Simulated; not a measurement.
# PbCl6, a composed functional: a self-consistent calculation at fixed positions

Program: an electronic-structure code (development build), plane waves with its own PAW datasets. The system is an isolated atom, molecule or cluster in a periodic box.

## Input

Lengths are in Å, energies in eV and positions fractional. Keys for the starting density, mixing and convergence are left out.

```yaml
crystal:
  lattice:
    - [14.266119, 0.0, 0.0]
    - [0.0, 14.266119, 0.0]
    - [0.0, 0.0, 14.266119]
  atoms:
    - { symbol: Pb, position: [0.5, 0.5, 0.5] }
    - { symbol: Cl, position: [0.671801577, 0.5, 0.5] }
    - { symbol: Cl, position: [0.5, 0.671801577, 0.5] }
    - { symbol: Cl, position: [0.328198423, 0.5, 0.5] }
    - { symbol: Cl, position: [0.5, 0.328198423, 0.5] }
    - { symbol: Cl, position: [0.5, 0.5, 0.671801577] }
    - { symbol: Cl, position: [0.5, 0.5, 0.328198423] }
kpoints:
  mp_grid: { grid: [1, 1, 1], shift: [0.0, 0.0, 0.0] }
magnetization:
  spin_polarized: false
scf:
  occupations: { method: fermi_dirac, width: 0.0238 }
  lower_state_search: "off"
hamiltonian:
  pseudopotentials: { kind: paw }
  xc: { exchange: r2scan, correlation: pbesol }
basis:
  ecutwfc: 500
```

## Result

- Free energy: -18455.7044 eV per cell, -2636.5292 eV per atom (its zero depends on the PAW datasets)
- Energy extrapolated to zero smearing: -18455.6589 eV per cell
- Valence electrons: 56
- k-points at the start of the run: 1
- Spin: not polarised

Electrons near each atom are the smooth valence density's integral over a sphere (radii in Å: Pb 1.40, Cl 1.28). The spheres may overlap, only waves up to 11 Å⁻¹ are summed, and the values aren't ionic charges.

| Atom | Electrons |
|---|---|
| Pb 1 | 12.08 |
| Cl 2 | 6.12 |
| Cl 3 | 6.12 |
| Cl 4 | 6.12 |
| Cl 5 | 6.12 |
| Cl 6 | 6.12 |
| Cl 7 | 6.12 |

Long-wave Fourier components of the smooth valence density, as its integral over the cell times exp(-iG·r), in electrons:

| h k l | d, Å | Re | Im |
|---|---|---|---|
| 0 0 1 | 14.266 | -47.0 | 0.00 |
| 0 1 0 | 14.266 | -47.0 | 0.00 |
| 1 0 0 | 14.266 | -47.0 | 0.00 |
| 0 1 1 | 10.088 | 38.5 | 0.00 |
| 0 1 -1 | 10.088 | 38.5 | 0.00 |
| 1 0 1 | 10.088 | 38.5 | 0.00 |
| 1 0 -1 | 10.088 | 38.5 | 0.00 |
| 1 1 0 | 10.088 | 38.5 | 0.00 |
| 1 -1 0 | 10.088 | 38.5 | 0.00 |
| 1 1 1 | 8.236 | -30.5 | 0.00 |
| 1 1 -1 | 8.236 | -30.5 | 0.00 |
| 1 -1 1 | 8.236 | -30.5 | 0.00 |
| 1 -1 -1 | 8.236 | -30.5 | 0.00 |
| 0 0 2 | 7.133 | 29.9 | 0.00 |

This state isn't known to be the ground state.
